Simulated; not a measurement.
# Re4N8F24, a composed functional: a self-consistent calculation at fixed positions

Program: an electronic-structure code (development build), plane waves with its own PAW datasets. The cell is strained, with displaced atoms. It was generated, and needn't be a real material.

## Input

Lengths are in Å, energies in eV and positions fractional. Keys for the starting density, mixing and convergence are left out.

```yaml
crystal:
  lattice:
    - [9.185148, 5.231063, 0.13838]
    - [-3.11083, 5.31613, 0.048985]
    - [3.106713, 5.401773, 9.786614]
  atoms:
    - { symbol: Re, position: [0.009357, 0.006012, 0.986259] }
    - { symbol: Re, position: [0.502231, 0.499187, 0.001843] }
    - { symbol: Re, position: [0.239406, 0.243466, 0.507314] }
    - { symbol: Re, position: [0.74783, 0.736212, 0.501703] }
    - { symbol: "N", position: [0.161354, 0.820259, 0.355597] }
    - { symbol: "N", position: [0.652453, 0.333675, 0.354476] }
    - { symbol: "N", position: [0.408961, 0.071328, 0.853503] }
    - { symbol: "N", position: [0.908095, 0.552678, 0.855743] }
    - { symbol: "N", position: [0.090217, 0.416157, 0.154511] }
    - { symbol: "N", position: [0.591902, 0.931821, 0.147989] }
    - { symbol: "N", position: [0.348006, 0.659373, 0.649553] }
    - { symbol: "N", position: [0.851573, 0.192154, 0.639982] }
    - { symbol: F, position: [0.102264, 0.951104, 0.113153] }
    - { symbol: F, position: [0.60078, 0.451847, 0.113034] }
    - { symbol: F, position: [0.351147, 0.199711, 0.621158] }
    - { symbol: F, position: [0.849527, 0.693664, 0.613778] }
    - { symbol: F, position: [0.365375, 0.675953, 0.117418] }
    - { symbol: F, position: [0.108159, 0.436971, 0.621408] }
    - { symbol: F, position: [0.860819, 0.166088, 0.123697] }
    - { symbol: F, position: [0.608977, 0.91071, 0.616302] }
    - { symbol: F, position: [0.361252, 0.217865, 0.11119] }
    - { symbol: F, position: [0.112283, 0.956827, 0.613306] }
    - { symbol: F, position: [0.855341, 0.708019, 0.117908] }
    - { symbol: F, position: [0.618549, 0.468749, 0.617324] }
    - { symbol: F, position: [0.387087, 0.542055, 0.378598] }
    - { symbol: F, position: [0.140664, 0.295951, 0.883591] }
    - { symbol: F, position: [0.8822, 0.038586, 0.38352] }
    - { symbol: F, position: [0.642703, 0.795714, 0.883929] }
    - { symbol: F, position: [0.37999, 0.063026, 0.38475] }
    - { symbol: F, position: [0.132257, 0.819948, 0.885333] }
    - { symbol: F, position: [0.882229, 0.577822, 0.390883] }
    - { symbol: F, position: [0.637054, 0.324661, 0.879124] }
    - { symbol: F, position: [0.152185, 0.320827, 0.381078] }
    - { symbol: F, position: [0.652513, 0.795184, 0.384016] }
    - { symbol: F, position: [0.39681, 0.553213, 0.894333] }
    - { symbol: F, position: [0.906298, 0.054843, 0.885818] }
kpoints:
  mp_grid: { grid: [2, 3, 2], shift: [0.5, 0.0, 0.0] }
magnetization:
  spin_polarized: false
scf:
  occupations: { method: fermi_dirac, width: 0.0627 }
  lower_state_search: "off"
hamiltonian:
  pseudopotentials: { kind: paw }
  xc: { exchange: r2scan, correlation: pbesol }
total_charge: -1
basis:
  ecutwfc: 500
```

## Result

- Free energy: -66045.3665 eV per cell, -1834.5935 eV per atom (its zero depends on the PAW datasets)
- Energy extrapolated to zero smearing: -66044.6416 eV per cell
- Valence electrons: 269
- k-points at the start of the run: 6
- Spin: not polarised

Electrons near each atom are the smooth valence density's integral over a sphere (radii in Å: Re 1.40, N 1.02, F 0.96). The spheres may overlap, only waves up to 11 Å⁻¹ are summed, and the values aren't ionic charges.

| Atom | Electrons |
|---|---|
| Re 1 | 13.54 |
| Re 2 | 13.51 |
| Re 3 | 13.31 |
| Re 4 | 13.82 |
| N 5 | 3.97 |
| N 6 | 3.96 |
| N 7 | 3.98 |
| N 8 | 3.98 |
| N 9 | 3.97 |
| N 10 | 3.96 |
| N 11 | 3.98 |
| N 12 | 3.98 |
| F 13 | 6.62 |
| F 14 | 6.65 |
| F 15 | 6.61 |
| F 16 | 6.64 |
| F 17 | 6.64 |
| F 18 | 6.63 |
| F 19 | 6.61 |
| F 20 | 6.65 |
| F 21 | 6.66 |
| F 22 | 6.68 |
| F 23 | 6.63 |
| F 24 | 6.72 |
| F 25 | 6.62 |
| F 26 | 6.66 |
| F 27 | 6.65 |
| F 28 | 6.64 |
| F 29 | 6.61 |
| F 30 | 6.67 |
| F 31 | 6.69 |
| F 32 | 6.63 |
| F 33 | 6.63 |
| F 34 | 6.63 |
| F 35 | 6.65 |
| F 36 | 6.68 |

Long-wave Fourier components of the smooth valence density, as its integral over the cell times exp(-iG·r), in electrons:

| h k l | d, Å | Re | Im |
|---|---|---|---|
| 0 0 1 | 9.690 | 0.09 | 1.41 |
| 1 0 1 | 9.381 | -0.88 | 0.26 |
| 1 0 0 | 9.177 | 0.69 | -0.28 |
| 0 1 1 | 5.897 | 2.85 | -2.27 |
| 0 1 0 | 5.842 | -3.40 | 0.96 |
| 1 0 2 | 5.577 | 0.64 | 2.30 |
| 1 0 -1 | 5.449 | -1.87 | -3.31 |
| 1 -1 0 | 5.349 | 69.4 | 0.30 |
| 1 1 1 | 5.293 | 66.0 | 1.31 |
| 2 0 1 | 5.283 | 65.7 | 2.17 |
| 0 0 2 | 4.845 | 52.3 | 0.44 |
| 1 1 2 | 4.699 | -0.96 | -0.50 |
| 2 0 2 | 4.690 | 0.32 | -1.00 |
| 1 -1 -1 | 4.684 | -0.39 | 0.64 |

This state isn't known to be the ground state.
